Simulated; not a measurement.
# Ag4P4Eu4, r2SCAN: a self-consistent calculation at fixed positions

Program: an electronic-structure code (development build), plane waves with its own PAW datasets. The cell is a slab in vacuum. It was generated, and needn't be a real material.

## Input

Lengths are in Å, energies in eV and positions fractional. Keys for the starting density, mixing and convergence are left out.

```yaml
crystal:
  lattice:
    - [8.106347, 0.0, 0.0]
    - [-0.182149, 4.445507, 0.0]
    - [0.0, 0.0, 22.946189]
  atoms:
    - { symbol: Ag, position: [0.817945, 0.610553, 0.084666] }
    - { symbol: Ag, position: [0.758499, 0.032456, 0.242581] }
    - { symbol: Ag, position: [0.277951, 0.075303, 0.135121] }
    - { symbol: Ag, position: [0.254458, 0.5081, 0.303733] }
    - { symbol: P, position: [0.26665, 0.600416, 0.084277] }
    - { symbol: P, position: [0.289857, 0.100409, 0.253177] }
    - { symbol: P, position: [0.793634, 0.031646, 0.134971] }
    - { symbol: P, position: [0.76659, 0.517194, 0.291662] }
    - { symbol: Eu, position: [0.985882, 0.076485, 0.017548], spin: 7.0 }
    - { symbol: Eu, position: [0.006285, 0.559123, 0.184242], spin: 7.0 }
    - { symbol: Eu, position: [0.50876, 0.105925, 0.029193], spin: 7.0 }
    - { symbol: Eu, position: [0.50364, 0.613321, 0.192874], spin: 7.0 }
kpoints:
  mp_grid: { grid: [3, 4, 1], shift: [0.0, 0.5, 0.0] }
magnetization:
  spin_polarized: true
scf:
  occupations: { method: fermi_dirac }
hamiltonian:
  pseudopotentials: { kind: paw }
  xc: r2scan
basis:
  ecutwfc: 500
```

## Result

- Free energy: -68575.5777 eV per cell, -5714.6315 eV per atom (its zero depends on the PAW datasets)
- Energy extrapolated to zero smearing: -68575.4402 eV per cell
- Valence electrons: 164
- k-points at the start of the run: 6
- Spin: collinear
- Total spin moment of the cell: about 27.2 μB

Electrons near each atom are the smooth valence density's integral over a sphere (radii in Å: Ag 1.40, P 1.39, Eu 1.40). The spheres may overlap, only waves up to 11 Å⁻¹ are summed, and the values aren't ionic charges. The spin moments are the program's own, from other spheres that don't overlap.

| Atom | Electrons | Spin moment, μB |
|---|---|---|
| Ag 1 | 18.35 | -0.01 |
| Ag 2 | 18.21 | -0.04 |
| Ag 3 | 18.22 | -0.02 |
| Ag 4 | 18.11 | -0.03 |
| P 5 | 4.48 | -0.07 |
| P 6 | 4.57 | -0.10 |
| P 7 | 4.75 | -0.05 |
| P 8 | 4.27 | -0.30 |
| Eu 9 | 14.79 | 6.88 |
| Eu 10 | 14.79 | 6.65 |
| Eu 11 | 14.76 | 6.92 |
| Eu 12 | 14.76 | 6.68 |

Long-wave Fourier components of the smooth valence density, as the integral over the cell of the density times exp(-iG·r), in electrons:

| h k l | d, Å | Re | Im |
|---|---|---|---|
| 0 0 1 | 22.946 | 75.1 | -112 |
| 0 0 2 | 11.473 | -25.5 | -62.7 |
| 1 0 0 | 8.100 | 4.77 | 0.80 |
| 0 0 3 | 7.649 | -3.28 | -1.07 |
| 1 0 1 | 7.638 | 2.76 | 8.62 |
| 1 0 -1 | 7.638 | 8.58 | 9.59 |
| 1 0 2 | 6.617 | 13.3 | 2.96 |
| 1 0 -2 | 6.617 | -2.55 | 9.65 |
| 0 0 4 | 5.737 | 19.0 | -17.2 |
| 1 0 3 | 5.561 | -0.07 | -6.39 |
| 1 0 -3 | 5.561 | 3.05 | 3.36 |
| 1 0 4 | 4.681 | -4.31 | 15.9 |
| 1 0 -4 | 4.681 | 0.03 | 20.4 |
| 0 0 5 | 4.589 | 1.60 | -17.9 |

This state isn't known to be the ground state.
